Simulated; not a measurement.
# N4W4H, PBE: a self-consistent calculation at fixed positions

Program: an electronic-structure code (development build), plane waves with its own PAW datasets. The cell is a crystal's, with a point defect. It was generated, and needn't be a real material.

## Input

Lengths are in Å, energies in eV and positions fractional. Keys for the starting density, mixing and convergence are left out.

```yaml
crystal:
  lattice:
    - [-4.182241, 1.1e-05, -9.0e-06]
    - [9.0e-06, 2.5e-05, 4.182333]
    - [2.091114, 4.182147, 2.091196]
  atoms:
    - { symbol: "N", position: [0.76614, 0.23285, 0.518255] }
    - { symbol: "N", position: [0.217626, 0.800019, 0.482195] }
    - { symbol: "N", position: [0.036099, 0.449515, 0.002257] }
    - { symbol: "N", position: [0.511123, 0.029793, 0.988222] }
    - { symbol: W, position: [0.036092, 0.976764, 0.003757] }
    - { symbol: W, position: [0.498444, 0.493518, 0.023739] }
    - { symbol: W, position: [0.743796, 0.749108, 0.48481] }
    - { symbol: W, position: [0.269056, 0.244699, 0.502169] }
    - { symbol: H, position: [0.428479, 0.046879, 0.311283] }
kpoints:
  mp_grid: { grid: [5, 5, 4], shift: [0.5, 0.5, 0.0] }
magnetization:
  spin_polarized: false
scf:
  occupations: { method: gaussian, width: 0.2243 }
  lower_state_search: "off"
hamiltonian:
  pseudopotentials: { kind: paw }
  xc: pbe
total_charge: -2
basis:
  ecutwfc: 420
```

## Result

- Free energy: -43029.7115 eV per cell, -4781.0791 eV per atom (its zero depends on the PAW datasets)
- Energy extrapolated to zero smearing: -43029.6513 eV per cell
- Valence electrons: 79
- k-points at the start of the run: 51
- Spin: not polarised

Electrons near each atom are the smooth valence density's integral over a sphere (radii in Å: N 1.02, W 1.40, H 0.66). The spheres may overlap, only waves up to 11 Å⁻¹ are summed, and the values aren't ionic charges.

| Atom | Electrons |
|---|---|
| N 1 | 5.53 |
| N 2 | 5.55 |
| N 3 | 5.53 |
| N 4 | 5.52 |
| W 5 | 13.95 |
| W 6 | 13.84 |
| W 7 | 14.02 |
| W 8 | 13.96 |
| H 9 | 1.07 |

Long-wave Fourier components of the smooth valence density, as its integral over the cell times exp(-iG·r), in electrons:

| h k l | d, Å | Re | Im |
|---|---|---|---|
| 0 0 1 | 4.182 | -0.35 | -3.08 |
| 0 1 1 | 3.741 | -0.35 | 0.07 |
| 0 1 0 | 3.741 | 2.64 | -1.30 |
| 1 0 0 | 3.741 | -1.33 | -3.02 |
| 1 0 -1 | 3.741 | 0.64 | -4.18 |
| 1 -1 -1 | 2.957 | 0.35 | 2.10 |
| 1 1 0 | 2.957 | -0.59 | 0.19 |
| 1 1 1 | 2.415 | 11.3 | 0.25 |
| 1 -1 -2 | 2.415 | 11.2 | -0.73 |
| 1 -1 0 | 2.415 | 11.2 | -2.98 |
| 1 1 -1 | 2.415 | 11.7 | 0.51 |
| 0 1 2 | 2.320 | -1.08 | 1.39 |
| 1 0 1 | 2.320 | -0.24 | -0.75 |
| 0 1 -1 | 2.320 | -2.48 | -0.98 |

This state isn't known to be the ground state.
